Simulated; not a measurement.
# Yb2P2, r2SCAN +U: a self-consistent calculation at fixed positions

Program: an electronic-structure code (development build), plane waves with its own PAW datasets. The cell is a known structure type with other elements put in, at an estimated volume. It was generated, and needn't be a real material.

## Input

Lengths are in Å, energies in eV and positions fractional. Keys for the starting density, mixing and convergence are left out.

```yaml
crystal:
  lattice:
    - [5.61599023, 2.80799512, 2.80799512]
    - [2.80799512, 5.61599023, 2.80799512]
    - [2.80799512, 2.80799512, 5.61599023]
  atoms:
    - { symbol: Yb, position: [0.0, 0.0, 0.0], spin: 1.0 }
    - { symbol: Yb, position: [0.5, 0.5, 0.5], spin: 1.0 }
    - { symbol: P, position: [0.25, 0.25, 0.25] }
    - { symbol: P, position: [0.75, 0.75, 0.75] }
kpoints:
  mp_grid: { grid: [5, 5, 5], shift: [0.0, 0.0, 0.0] }
magnetization:
  spin_polarized: true
scf:
  occupations: { method: fermi_dirac, width: 0.02 }
  lower_state_search: "off"
hamiltonian:
  pseudopotentials: { kind: paw }
  xc: r2scan
  hubbard:
    projectors: all-electron-ortho-atomic
    sites: [{ species: Yb, l: f, u_eff: 2.2 }]
basis:
  ecutwfc: 500
```

## Result

- Free energy: -29135.2262 eV per cell, -7283.8065 eV per atom (its zero depends on the PAW datasets)
- Energy extrapolated to zero smearing: -29135.2192 eV per cell
- Valence electrons: 58
- k-points at the start of the run: 19
- Spin: collinear
- Total spin moment of the cell: about 1.6 μB

Electrons near each atom are the smooth valence density's integral over a sphere (radii in Å: Yb 1.40, P 1.39). The spheres may overlap, only waves up to 11 Å⁻¹ are summed, and the values aren't ionic charges. The spin moments are the program's own, from other spheres that don't overlap.

| Atom | Electrons | Spin moment, μB |
|---|---|---|
| Yb 1 | 21.93 | 0.75 |
| Yb 2 | 21.93 | 0.75 |
| P 3 | 4.66 | 0.01 |
| P 4 | 4.66 | 0.01 |

Long-wave Fourier components of the smooth valence density, as its integral over the cell times exp(-iG·r), in electrons:

| h k l | d, Å | Re | Im |
|---|---|---|---|
| 2 2 2 | 3.242 | 29.7 | 0.00 |
| 0 1 1 | 3.242 | 29.7 | 0.00 |
| 1 0 1 | 3.242 | 29.7 | 0.00 |
| 1 1 0 | 3.242 | 29.7 | 0.00 |
| 1 2 1 | 2.808 | 34.4 | 0.00 |
| 1 1 2 | 2.808 | 34.4 | 0.00 |
| 2 1 1 | 2.808 | 34.4 | 0.00 |
| 2 3 3 | 1.986 | 23.9 | 0.00 |
| 3 2 3 | 1.986 | 23.9 | 0.00 |
| 3 3 2 | 1.986 | 23.9 | 0.00 |
| 1 -1 0 | 1.986 | 23.9 | 0.00 |
| 0 1 -1 | 1.986 | 23.9 | 0.00 |
| 1 0 -1 | 1.986 | 23.9 | 0.00 |
| 3 4 3 | 1.693 | 19.5 | 0.00 |

A later search on this cell and these settings reached a lower state, so the state above isn't the ground state.
